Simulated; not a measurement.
# N2Ti2I2, HSE06: a self-consistent calculation at fixed positions

Program: an electronic-structure code (development build), plane waves with its own PAW datasets. The cell is strained, with displaced atoms. It was generated, and needn't be a real material.

## Input

Lengths are in Å, energies in eV and positions fractional. Keys for the starting density, mixing and convergence are left out.

```yaml
crystal:
  lattice:
    - [3.867991, 0.040766, -0.019006]
    - [0.036359, 3.565646, -0.021818]
    - [-0.043187, -0.055585, 9.042666]
  atoms:
    - { symbol: "N", position: [0.999238, 0.962214, 0.966724], spin: 0.0 }
    - { symbol: "N", position: [0.521097, 0.500148, 0.038886], spin: 0.0 }
    - { symbol: Ti, position: [0.986218, 0.509378, 0.075387], spin: 1.0 }
    - { symbol: Ti, position: [0.49534, 0.048177, 0.910913], spin: 1.0 }
    - { symbol: I, position: [0.961322, 0.994114, 0.30988], spin: 0.0 }
    - { symbol: I, position: [0.457982, 0.445986, 0.67533], spin: 0.0 }
kpoints:
  mp_grid: { grid: [3, 3, 1], shift: [0, 0, 0] }
magnetization:
  spin_polarized: true
scf:
  occupations: { method: fermi_dirac, width: 0.0118 }
hamiltonian:
  pseudopotentials: { kind: paw }
  xc: hse06
basis:
  ecutwfc: 420
```

## Result

The hybrid ran on the mesh above. Its free energy and density were then corrected to a 5×5×2 mesh, by adding the change that a PBE run showed between the two meshes.

- Free energy: -20807.8828 eV per cell, -3467.9805 eV per atom (its zero depends on the PAW datasets)
- Valence electrons: 68
- k-points at the start of the run: 5
- Spin: collinear, with every site's spin moment under 0.01 μB

Electrons near each atom are the smooth valence density's integral over a sphere (radii in Å: N 1.02, Ti 1.40, I 1.40). The spheres may overlap, only waves up to 11 Å⁻¹ are summed, and the values aren't ionic charges.

| Atom | Electrons |
|---|---|
| N 1 | 5.04 |
| N 2 | 5.05 |
| Ti 3 | 11.71 |
| Ti 4 | 11.33 |
| I 5 | 15.19 |
| I 6 | 15.19 |

Long-wave Fourier components of the smooth valence density, as its integral over the cell times exp(-iG·r), in electrons:

| h k l | d, Å | Re | Im |
|---|---|---|---|
| 0 0 1 | 9.042 | 15.7 | 0.02 |
| 0 0 2 | 4.521 | -0.44 | -1.08 |
| 1 0 0 | 3.867 | 0.10 | 0.83 |
| 1 0 -1 | 3.568 | -4.53 | 27.8 |
| 0 1 0 | 3.565 | 0.21 | -4.45 |
| 1 0 1 | 3.543 | 7.14 | -25.1 |
| 0 1 -1 | 3.330 | -5.00 | 11.3 |
| 0 1 1 | 3.303 | 4.84 | -9.59 |
| 0 0 3 | 3.014 | 25.0 | 2.42 |
| 1 0 -2 | 2.953 | 2.60 | -4.73 |
| 1 0 2 | 2.925 | -2.93 | 5.67 |
| 0 1 -2 | 2.816 | -1.77 | -26.3 |
| 0 1 2 | 2.783 | -3.68 | 29.3 |
| 1 1 0 | 2.648 | 9.59 | 9.54 |

This state isn't known to be the ground state. A hybrid can settle in a wrong state on a partly filled d or f shell, so these values are doubtful.
